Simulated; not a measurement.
# Bi4Cm4, PBE: a self-consistent calculation at fixed positions

Program: an electronic-structure code (development build), plane waves with its own PAW datasets. The cell is disordered. It was generated, and needn't be a real material.

## Input

Lengths are in Å, energies in eV and positions fractional. Keys for the starting density, mixing and convergence are left out.

```yaml
crystal:
  lattice:
    - [5.708032, 0.129865, -0.213101]
    - [0.379608, 6.018297, 0.329694]
    - [0.394172, -0.683289, 7.875509]
  atoms:
    - { symbol: Bi, position: [0.762757, 0.113062, 0.328191] }
    - { symbol: Bi, position: [0.631381, 0.968865, 0.698144] }
    - { symbol: Bi, position: [0.241373, 0.326853, 0.339794] }
    - { symbol: Bi, position: [0.989778, 0.065171, 0.973293] }
    - { symbol: Cm, position: [0.147397, 0.845713, 0.556544] }
    - { symbol: Cm, position: [0.684133, 0.619522, 0.381407] }
    - { symbol: Cm, position: [0.780834, 0.583076, 0.960347] }
    - { symbol: Cm, position: [0.299924, 0.402645, 0.781775] }
kpoints:
  mp_grid: { grid: [3, 3, 3], shift: [0.0, 0.0, 0.0] }
magnetization:
  spin_polarized: false
scf:
  occupations: { method: fermi_dirac }
  lower_state_search: "off"
hamiltonian:
  pseudopotentials: { kind: paw }
  xc: pbe
basis:
  ecutwfc: 420
```

## Result

- Free energy: -114345.8439 eV per cell, -14293.2305 eV per atom (its zero depends on the PAW datasets)
- Energy extrapolated to zero smearing: -114344.6133 eV per cell
- Valence electrons: 132
- k-points at the start of the run: 14
- Spin: not polarised

Electrons near each atom are the smooth valence density's integral over a sphere (radii in Å: Bi 1.40, Cm 1.40). The spheres may overlap, only waves up to 11 Å⁻¹ are summed, and the values aren't ionic charges.

| Atom | Electrons |
|---|---|
| Bi 1 | 12.97 |
| Bi 2 | 13.00 |
| Bi 3 | 12.88 |
| Bi 4 | 12.91 |
| Cm 5 | 15.55 |
| Cm 6 | 15.58 |
| Cm 7 | 15.53 |
| Cm 8 | 15.53 |

Long-wave Fourier components of the smooth valence density, as its integral over the cell times exp(-iG·r), in electrons:

| h k l | d, Å | Re | Im |
|---|---|---|---|
| 0 0 1 | 7.911 | -12.8 | 6.23 |
| 0 1 0 | 6.016 | -0.28 | -0.33 |
| 1 0 0 | 5.693 | 6.84 | 11.9 |
| 0 1 -1 | 4.858 | 0.02 | -13.5 |
| 0 1 1 | 4.722 | -15.9 | -3.86 |
| 1 0 1 | 4.650 | 24.6 | 6.44 |
| 1 0 -1 | 4.593 | -2.94 | 13.5 |
| 1 1 0 | 4.319 | -4.42 | 5.73 |
| 1 -1 0 | 3.972 | 27.4 | 6.02 |
| 0 0 2 | 3.955 | 1.19 | 29.5 |
| 1 1 -1 | 3.809 | 8.71 | -6.16 |
| 1 1 1 | 3.773 | -15.1 | -12.4 |
| 1 -1 1 | 3.591 | 8.15 | -4.03 |
| 1 -1 -1 | 3.510 | 9.80 | 3.47 |

This state isn't known to be the ground state.
